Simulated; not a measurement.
# Cs2Ni2Br6, a composed functional: a self-consistent calculation at fixed positions

Program: an electronic-structure code (development build), plane waves with its own PAW datasets. The cell is disordered. It was generated, and needn't be a real material.

## Input

Lengths are in Å, energies in eV and positions fractional. Keys for the starting density, mixing and convergence are left out.

```yaml
crystal:
  lattice:
    - [6.195306, 0.501622, 1.216193]
    - [0.302095, 7.618109, 1.027588]
    - [-0.070573, -0.859934, 6.428576]
  atoms:
    - { symbol: Cs, position: [0.715962, 0.354396, 0.929993] }
    - { symbol: Cs, position: [0.159732, 0.255291, 0.357148] }
    - { symbol: Ni, position: [0.547388, 0.908702, 0.464065] }
    - { symbol: Ni, position: [0.54635, 0.94116, 0.887659] }
    - { symbol: Br, position: [0.25222, 0.74319, 0.088063] }
    - { symbol: Br, position: [0.914925, 0.749888, 0.670327] }
    - { symbol: Br, position: [0.818685, 0.754017, 0.120417] }
    - { symbol: Br, position: [0.677781, 0.553704, 0.448605] }
    - { symbol: Br, position: [0.131743, 0.99699, 0.804418] }
    - { symbol: Br, position: [0.2153, 0.503795, 0.792812] }
kpoints:
  mp_grid: { grid: [3, 3, 3], shift: [0.5, 0.0, 0.0] }
magnetization:
  spin_polarized: false
scf:
  occupations: { method: fermi_dirac, width: 0.0922 }
  lower_state_search: "off"
hamiltonian:
  pseudopotentials: { kind: paw }
  xc: { exchange: b88, correlation: lda }
basis:
  ecutwfc: 420
```

## Result

- Free energy: -40278.0167 eV per cell, -4027.8017 eV per atom (its zero depends on the PAW datasets)
- Energy extrapolated to zero smearing: -40277.8146 eV per cell
- Valence electrons: 96
- k-points at the start of the run: 14
- Spin: not polarised

Electrons near each atom are the smooth valence density's integral over a sphere (radii in Å: Cs 1.40, Ni 1.38, Br 1.40). The spheres may overlap, only waves up to 11 Å⁻¹ are summed, and the values aren't ionic charges.

| Atom | Electrons |
|---|---|
| Cs 1 | 6.73 |
| Cs 2 | 6.71 |
| Ni 3 | 16.98 |
| Ni 4 | 17.07 |
| Br 5 | 6.10 |
| Br 6 | 6.06 |
| Br 7 | 6.09 |
| Br 8 | 6.12 |
| Br 9 | 6.11 |
| Br 10 | 6.15 |

Long-wave Fourier components of the smooth valence density, as the integral over the cell of the density times exp(-iG·r), in electrons:

| h k l | d, Å | Re | Im |
|---|---|---|---|
| 0 1 0 | 7.612 | 19.6 | 23.0 |
| 0 0 1 | 6.391 | 2.65 | 12.1 |
| 1 0 0 | 6.177 | -20.0 | 8.14 |
| 1 1 0 | 5.176 | -30.2 | -8.25 |
| 0 1 -1 | 4.954 | 2.17 | -7.38 |
| 1 0 1 | 4.877 | 3.10 | -4.23 |
| 0 1 1 | 4.838 | -2.05 | 6.05 |
| 1 -1 0 | 4.489 | -14.0 | 12.7 |
| 1 1 1 | 4.298 | 6.00 | 5.67 |
| 1 0 -1 | 4.105 | 3.15 | 0.20 |
| 1 -1 1 | 3.939 | -8.40 | -12.9 |
| 0 2 0 | 3.806 | 11.2 | 25.6 |
| 1 1 -1 | 3.794 | 15.8 | 7.99 |
| 1 2 0 | 3.472 | -29.0 | -19.4 |

This state isn't known to be the ground state. Spin polarisation was switched off, and a magnetic state may lie much lower.
